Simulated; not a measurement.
# PF2Fe, r2SCANh: a self-consistent calculation at fixed positions

Program: an electronic-structure code (development build), plane waves with its own PAW datasets. The cell is a known structure type with other elements put in, then strained and with its atoms displaced. It was generated, and needn't be a real material.

## Input

Lengths are in Å, energies in eV and positions fractional. Keys for the starting density, mixing and convergence are left out.

```yaml
crystal:
  lattice:
    - [3.095388, 0.060233, -0.039755]
    - [-1.495531, 2.585719, -0.03007]
    - [-1.611366, 0.724228, 6.39104]
  atoms:
    - { symbol: P, position: [0.970427, 0.998179, 0.997389] }
    - { symbol: F, position: [0.053932, 0.844009, 0.31185] }
    - { symbol: F, position: [0.887666, 0.120037, 0.658112] }
    - { symbol: Fe, position: [0.541747, 0.568727, 0.49584], spin: 4.0 }
kpoints:
  mp_grid: { grid: [4, 4, 2], shift: [0, 0, 0] }
magnetization:
  spin_polarized: true
scf:
  occupations: { method: fermi_dirac }
hamiltonian:
  pseudopotentials: { kind: paw }
  xc: r2scanh
basis:
  ecutwfc: 500
```

## Result

The hybrid ran on the mesh above. Its free energy and density were then corrected to a 7×7×3 mesh, by adding the change that an r2SCAN run showed between the two meshes.

- Free energy: -6860.6800 eV per cell, -1715.1700 eV per atom (its zero depends on the PAW datasets)
- Valence electrons: 35
- k-points at the start of the run: 20
- Spin: collinear
- Total spin moment of the cell: about 3.6 μB

Electrons near each atom are the smooth valence density's integral over a sphere (radii in Å: P 1.39, F 0.96, Fe 1.40). The spheres may overlap, only waves up to 11 Å⁻¹ are summed, and the values aren't ionic charges. The spin moments are the program's own, from other spheres that don't overlap.

| Atom | Electrons | Spin moment, μB |
|---|---|---|
| P 1 | 4.06 | 0.03 |
| F 2 | 6.79 | 0.07 |
| F 3 | 6.82 | 0.08 |
| Fe 4 | 15.72 | 3.05 |

Long-wave Fourier components of the smooth valence density, as its integral over the cell times exp(-iG·r), in electrons:

| h k l | d, Å | Re | Im |
|---|---|---|---|
| 0 0 1 | 6.383 | -16.6 | -0.88 |
| 0 0 2 | 3.192 | 7.64 | -0.48 |
| 1 0 0 | 2.666 | -0.59 | 4.60 |
| 1 0 -1 | 2.634 | 11.5 | -2.82 |
| 0 1 0 | 2.602 | -2.05 | 5.11 |
| 1 -1 -1 | 2.594 | -1.50 | -1.55 |
| 1 -1 0 | 2.523 | 12.7 | 2.03 |
| 0 1 1 | 2.498 | 13.8 | -3.24 |
| 0 1 -1 | 2.330 | 0.37 | -4.49 |
| 1 0 1 | 2.317 | 2.64 | -4.30 |
| 1 -1 -2 | 2.299 | 1.89 | 2.19 |
| 1 0 -2 | 2.255 | -16.5 | 3.05 |
| 1 -1 1 | 2.159 | -16.6 | -3.03 |
| 0 0 3 | 2.128 | -0.19 | 1.74 |

This state isn't known to be the ground state. A hybrid can settle in a wrong state on a partly filled d or f shell, so these values are doubtful.
